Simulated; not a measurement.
# Se4SnCdCu2, a composed functional: a self-consistent calculation at fixed positions

Program: an electronic-structure code (development build), plane waves with its own PAW datasets. The cell is strained, with displaced atoms. It was generated, and needn't be a real material.

## Input

Lengths are in Å, energies in eV and positions fractional. Keys for the starting density, mixing and convergence are left out.

```yaml
crystal:
  lattice:
    - [0.010405, 6.031263, 0.04098]
    - [5.972057, 0.010405, 0.154839]
    - [2.839889, 2.980779, -5.816037]
  atoms:
    - { symbol: Se, position: [0.413312, 0.398148, 0.735537] }
    - { symbol: Se, position: [0.580739, 0.138982, 0.276828] }
    - { symbol: Se, position: [0.87493, 0.824969, 0.745818] }
    - { symbol: Se, position: [0.101368, 0.597343, 0.268875] }
    - { symbol: Sn, position: [0.502349, 0.507616, 0.00843] }
    - { symbol: Cd, position: [0.970059, 0.014648, 0.98812] }
    - { symbol: Cu, position: [0.738386, 0.265779, 0.489927] }
    - { symbol: Cu, position: [0.240332, 0.730733, 0.530085] }
kpoints:
  mp_grid: { grid: [4, 4, 3], shift: [0.5, 0.0, 0.0] }
magnetization:
  spin_polarized: false
scf:
  occupations: { method: fermi_dirac }
  lower_state_search: "off"
hamiltonian:
  pseudopotentials: { kind: paw }
  xc: { exchange: b88, correlation: lyp }
basis:
  ecutwfc: 420
```

## Result

- Free energy: -49502.3350 eV per cell, -6187.7919 eV per atom (its zero depends on the PAW datasets)
- Energy extrapolated to zero smearing: -49502.3302 eV per cell
- Valence electrons: 136
- k-points at the start of the run: 24
- Spin: not polarised

Electrons near each atom are the smooth valence density's integral over a sphere (radii in Å: Se 1.40, Sn 1.40, Cd 1.40, Cu 1.40). The spheres may overlap, only waves up to 11 Å⁻¹ are summed, and the values aren't ionic charges.

| Atom | Electrons |
|---|---|
| Se 1 | 15.10 |
| Se 2 | 15.09 |
| Se 3 | 15.15 |
| Se 4 | 15.02 |
| Sn 5 | 12.41 |
| Cd 6 | 18.62 |
| Cu 7 | 18.45 |
| Cu 8 | 18.43 |

Long-wave Fourier components of the smooth valence density, as its integral over the cell times exp(-iG·r), in electrons:

| h k l | d, Å | Re | Im |
|---|---|---|---|
| 0 0 1 | 5.908 | -11.2 | 3.11 |
| 0 1 0 | 5.439 | -5.29 | 0.34 |
| 1 0 0 | 5.401 | 2.42 | 4.49 |
| 1 0 1 | 5.343 | 7.26 | 4.33 |
| 0 1 1 | 5.219 | -0.54 | -0.17 |
| 1 1 1 | 4.248 | -5.97 | 3.40 |
| 1 -1 0 | 4.235 | -6.91 | -6.63 |
| 1 1 0 | 3.527 | 49.4 | 48.9 |
| 1 -1 1 | 3.487 | 55.7 | 51.5 |
| 1 -1 -1 | 3.399 | 54.5 | -37.1 |
| 1 1 2 | 3.376 | 54.1 | -45.1 |
| 0 1 -1 | 3.368 | 18.8 | 1.11 |
| 1 0 -1 | 3.318 | 6.71 | 1.99 |
| 1 0 2 | 3.277 | -1.71 | 5.53 |

This state isn't known to be the ground state.
